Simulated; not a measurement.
# Se4Ru2O10, PBE: a self-consistent calculation at fixed positions

Program: an electronic-structure code (development build), plane waves with its own PAW datasets. The cell is a slab in vacuum. It was generated, and needn't be a real material.

## Input

Lengths are in Å, energies in eV and positions fractional. Keys for the starting density, mixing and convergence are left out.

```yaml
crystal:
  lattice:
    - [5.142563, 0.0, 0.0]
    - [0.163705, -7.785017, 0.0]
    - [0.0, 0.0, 20.41936129]
  atoms:
    - { symbol: Se, position: [0.747732, 0.392011, 0.58372841] }
    - { symbol: Se, position: [0.830417, 0.389598, 0.4269052] }
    - { symbol: Se, position: [0.679693, 0.901348, 0.41627159] }
    - { symbol: Se, position: [0.680628, 0.870717, 0.57488154] }
    - { symbol: Ru, position: [0.285246, 0.632243, 0.49747187] }
    - { symbol: Ru, position: [0.219497, 0.164586, 0.49155278] }
    - { symbol: O, position: [0.604872, 0.399117, 0.49254184] }
    - { symbol: O, position: [0.893562, 0.895115, 0.50449661] }
    - { symbol: O, position: [0.983937, 0.571109, 0.57305781] }
    - { symbol: O, position: [0.042983, 0.232274, 0.42917843] }
    - { symbol: O, position: [0.45575, 0.735269, 0.43069821] }
    - { symbol: O, position: [0.47168, 0.057284, 0.56664259] }
    - { symbol: O, position: [0.060029, 0.238568, 0.5657645] }
    - { symbol: O, position: [0.980645, 0.544384, 0.43128039] }
    - { symbol: O, position: [0.501487, 0.048835, 0.42529536] }
    - { symbol: O, position: [0.446151, 0.736333, 0.56494993] }
kpoints:
  mp_grid: { grid: [4, 3, 1], shift: [0.5, 0.5, 0.0] }
magnetization:
  spin_polarized: false
scf:
  occupations: { method: fermi_dirac, width: 0.0144 }
  lower_state_search: "off"
hamiltonian:
  pseudopotentials: { kind: paw }
  xc: pbe
efield:
  axis: 3
  dipole_correction: true
basis:
  ecutwfc: 420
```

## Result

- Free energy: -39282.5238 eV per cell, -2455.1577 eV per atom (its zero depends on the PAW datasets)
- Energy extrapolated to zero smearing: -39282.5161 eV per cell
- Valence electrons: 156
- k-points at the start of the run: 6
- Spin: not polarised

Electrons near each atom are the smooth valence density's integral over a sphere (radii in Å: Se 1.40, Ru 1.40, O 0.95). The spheres may overlap, only waves up to 11 Å⁻¹ are summed, and the values aren't ionic charges.

| Atom | Electrons |
|---|---|
| Se 1 | 15.07 |
| Se 2 | 18.11 |
| Se 3 | 16.95 |
| Se 4 | 16.43 |
| Ru 5 | 15.58 |
| Ru 6 | 16.16 |
| O 7 | 5.68 |
| O 8 | 5.61 |
| O 9 | 5.53 |
| O 10 | 6.15 |
| O 11 | 5.80 |
| O 12 | 5.64 |
| O 13 | 5.62 |
| O 14 | 6.15 |
| O 15 | 6.09 |
| O 16 | 5.95 |

Long-wave Fourier components of the smooth valence density, as its integral over the cell times exp(-iG·r), in electrons:

| h k l | d, Å | Re | Im |
|---|---|---|---|
| 0 0 1 | 20.419 | -142 | -1.43 |
| 0 0 2 | 10.210 | 106 | 2.62 |
| 0 1 0 | 7.785 | -2.99 | -0.72 |
| 0 1 1 | 7.274 | 1.75 | -1.55 |
| 0 1 -1 | 7.274 | 4.18 | 3.13 |
| 0 0 3 | 6.806 | -56.2 | -3.41 |
| 0 1 2 | 6.191 | -0.20 | 2.29 |
| 0 1 -2 | 6.191 | -5.57 | -4.21 |
| 1 0 0 | 5.141 | -5.58 | 24.1 |
| 0 1 3 | 5.124 | -1.72 | -0.83 |
| 0 1 -3 | 5.124 | 7.15 | 3.16 |
| 0 0 4 | 5.105 | 7.58 | 3.76 |
| 1 0 1 | 4.986 | 3.85 | -20.6 |
| 1 0 -1 | 4.986 | 5.81 | -16.6 |

This state isn't known to be the ground state.
